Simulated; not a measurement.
# Pd4Fe4Se4, PBE: a self-consistent calculation at fixed positions

Program: an electronic-structure code (development build), plane waves with its own PAW datasets. The cell is a known structure type with other elements put in, at an estimated volume. It was generated, and needn't be a real material.

## Input

Lengths are in Å, energies in eV and positions fractional. Keys for the starting density, mixing and convergence are left out.

```yaml
crystal:
  lattice:
    - [5.847971, 0.0, 0.0]
    - [0.0, 5.847971, 0.0]
    - [0.0, 0.0, 5.847971]
  atoms:
    - { symbol: Pd, position: [0.9997, 0.9997, 0.9997], spin: 1.0 }
    - { symbol: Pd, position: [0.5003, 0.0003, 0.4997], spin: 1.0 }
    - { symbol: Pd, position: [0.4997, 0.5003, 0.0003], spin: 1.0 }
    - { symbol: Pd, position: [0.0003, 0.4997, 0.5003], spin: 1.0 }
    - { symbol: Fe, position: [0.6129, 0.6129, 0.6129], spin: 4.0 }
    - { symbol: Fe, position: [0.8871, 0.3871, 0.1129], spin: 4.0 }
    - { symbol: Fe, position: [0.1129, 0.8871, 0.3871], spin: 4.0 }
    - { symbol: Fe, position: [0.3871, 0.1129, 0.8871], spin: 4.0 }
    - { symbol: Se, position: [0.3919, 0.3919, 0.3919] }
    - { symbol: Se, position: [0.1081, 0.6081, 0.8919] }
    - { symbol: Se, position: [0.8919, 0.1081, 0.6081] }
    - { symbol: Se, position: [0.6081, 0.8919, 0.1081] }
kpoints:
  mp_grid: { grid: [3, 3, 3], shift: [0.5, 0.5, 0.5] }
magnetization:
  spin_polarized: true
scf:
  occupations: { method: fermi_dirac, width: 0.0858 }
hamiltonian:
  pseudopotentials: { kind: paw }
  xc: pbe
total_charge: 1
basis:
  ecutwfc: 420
```

## Result

- Free energy: -67700.8850 eV per cell, -5641.7404 eV per atom (its zero depends on the PAW datasets)
- Energy extrapolated to zero smearing: -67700.7432 eV per cell
- Valence electrons: 199
- k-points at the start of the run: 4
- Spin: collinear
- Total spin moment of the cell: about 13.6 μB

Electrons near each atom are the smooth valence density's integral over a sphere (radii in Å: Pd 1.40, Fe 1.40, Se 1.40). The spheres may overlap, only waves up to 11 Å⁻¹ are summed, and the values aren't ionic charges. The spin moments are the program's own, from other spheres that don't overlap.

| Atom | Electrons | Spin moment, μB |
|---|---|---|
| Pd 1 | 17.57 | 0.25 |
| Pd 2 | 17.57 | 0.25 |
| Pd 3 | 17.57 | 0.25 |
| Pd 4 | 17.57 | 0.25 |
| Fe 5 | 15.51 | 2.93 |
| Fe 6 | 15.51 | 2.93 |
| Fe 7 | 15.51 | 2.93 |
| Fe 8 | 15.51 | 2.93 |
| Se 9 | 15.23 | 0.01 |
| Se 10 | 15.23 | 0.01 |
| Se 11 | 15.23 | 0.01 |
| Se 12 | 15.23 | 0.01 |

Long-wave Fourier components of the smooth valence density, as its integral over the cell times exp(-iG·r), in electrons:

| h k l | d, Å | Re | Im |
|---|---|---|---|
| 0 1 1 | 4.135 | 0.00 | -0.88 |
| 0 1 -1 | 4.135 | 0.00 | -0.88 |
| 1 0 1 | 4.135 | 0.00 | -0.88 |
| 1 0 -1 | 4.135 | 0.00 | 0.88 |
| 1 1 0 | 4.135 | 0.00 | -0.88 |
| 1 -1 0 | 4.135 | 0.00 | -0.88 |
| 1 1 1 | 3.376 | 7.53 | -1.69 |
| 1 1 -1 | 3.376 | 7.53 | 1.69 |
| 1 -1 1 | 3.376 | 7.53 | 1.69 |
| 1 -1 -1 | 3.376 | 7.53 | -1.69 |
| 0 0 2 | 2.924 | 61.5 | 0.00 |
| 0 2 0 | 2.924 | 61.5 | 0.00 |
| 2 0 0 | 2.924 | 61.5 | 0.00 |
| 0 1 2 | 2.615 | 0.00 | 1.41 |

This state isn't known to be the ground state.
